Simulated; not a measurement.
# GeCs2F6, a composed functional: a self-consistent calculation at fixed positions

Program: an electronic-structure code (development build), plane waves with its own PAW datasets. The cell is strained, with displaced atoms. It was generated, and needn't be a real material.

## Input

Lengths are in Å, energies in eV and positions fractional. Keys for the starting density, mixing and convergence are left out.

```yaml
crystal:
  lattice:
    - [-0.157802, 4.309517, 4.33017]
    - [4.354939, -0.118995, 4.291362]
    - [4.365064, 4.280834, -0.12912]
  atoms:
    - { symbol: Ge, position: [0.989085, 0.007005, 0.99773] }
    - { symbol: Cs, position: [0.257146, 0.217064, 0.267965] }
    - { symbol: Cs, position: [0.746047, 0.74346, 0.736988] }
    - { symbol: F, position: [0.793192, 0.193455, 0.2045] }
    - { symbol: F, position: [0.193852, 0.783458, 0.20447] }
    - { symbol: F, position: [0.214749, 0.805871, 0.808631] }
    - { symbol: F, position: [0.789708, 0.19294, 0.804958] }
    - { symbol: F, position: [0.210734, 0.190515, 0.79876] }
    - { symbol: F, position: [0.791586, 0.810581, 0.180224] }
kpoints:
  mp_grid: { grid: [2, 2, 2], shift: [0, 0, 0] }
magnetization:
  spin_polarized: false
scf:
  occupations: { method: fermi_dirac }
hamiltonian:
  pseudopotentials: { kind: paw }
  xc:
    exchange: pbe
    correlation: pbe
    exx: { coeff: 0.206, omega: 0.252 }
basis:
  ecutwfc: 420
```

## Result

The hybrid ran on the mesh above. Its free energy and density were then corrected to a 4×4×4 mesh, by adding the change that a PBE run showed between the two meshes.

- Free energy: -20502.1374 eV per cell, -2278.0153 eV per atom (its zero depends on the PAW datasets)
- Valence electrons: 74
- k-points at the start of the run: 8
- Spin: not polarised

Electrons near each atom are the smooth valence density's integral over a sphere (radii in Å: Ge 1.40, Cs 1.40, F 0.96). The spheres may overlap, only waves up to 11 Å⁻¹ are summed, and the values aren't ionic charges.

| Atom | Electrons |
|---|---|
| Ge 1 | 16.32 |
| Cs 2 | 6.72 |
| Cs 3 | 6.71 |
| F 4 | 6.82 |
| F 5 | 6.79 |
| F 6 | 6.83 |
| F 7 | 6.84 |
| F 8 | 6.80 |
| F 9 | 6.84 |

Long-wave Fourier components of the smooth valence density, as its integral over the cell times exp(-iG·r), in electrons:

| h k l | d, Å | Re | Im |
|---|---|---|---|
| 1 0 0 | 5.152 | 21.6 | 0.84 |
| 0 0 1 | 5.109 | 23.5 | 0.19 |
| 0 1 0 | 5.094 | 25.6 | -0.07 |
| 1 1 1 | 4.912 | 25.0 | 0.72 |
| 0 1 1 | 4.434 | 16.2 | 0.29 |
| 1 1 0 | 4.372 | 15.8 | 0.52 |
| 1 0 1 | 4.352 | 15.6 | 0.84 |
| 1 0 -1 | 3.175 | 8.93 | 2.00 |
| 1 -1 0 | 3.161 | 8.58 | 0.61 |
| 0 1 -1 | 3.118 | 9.67 | 0.44 |
| 1 2 1 | 3.055 | 9.76 | 3.25 |
| 1 1 2 | 3.054 | 9.73 | 2.62 |
| 2 1 1 | 3.052 | 7.94 | -1.20 |
| 1 -1 -1 | 2.715 | 5.98 | 0.60 |

This state isn't known to be the ground state.
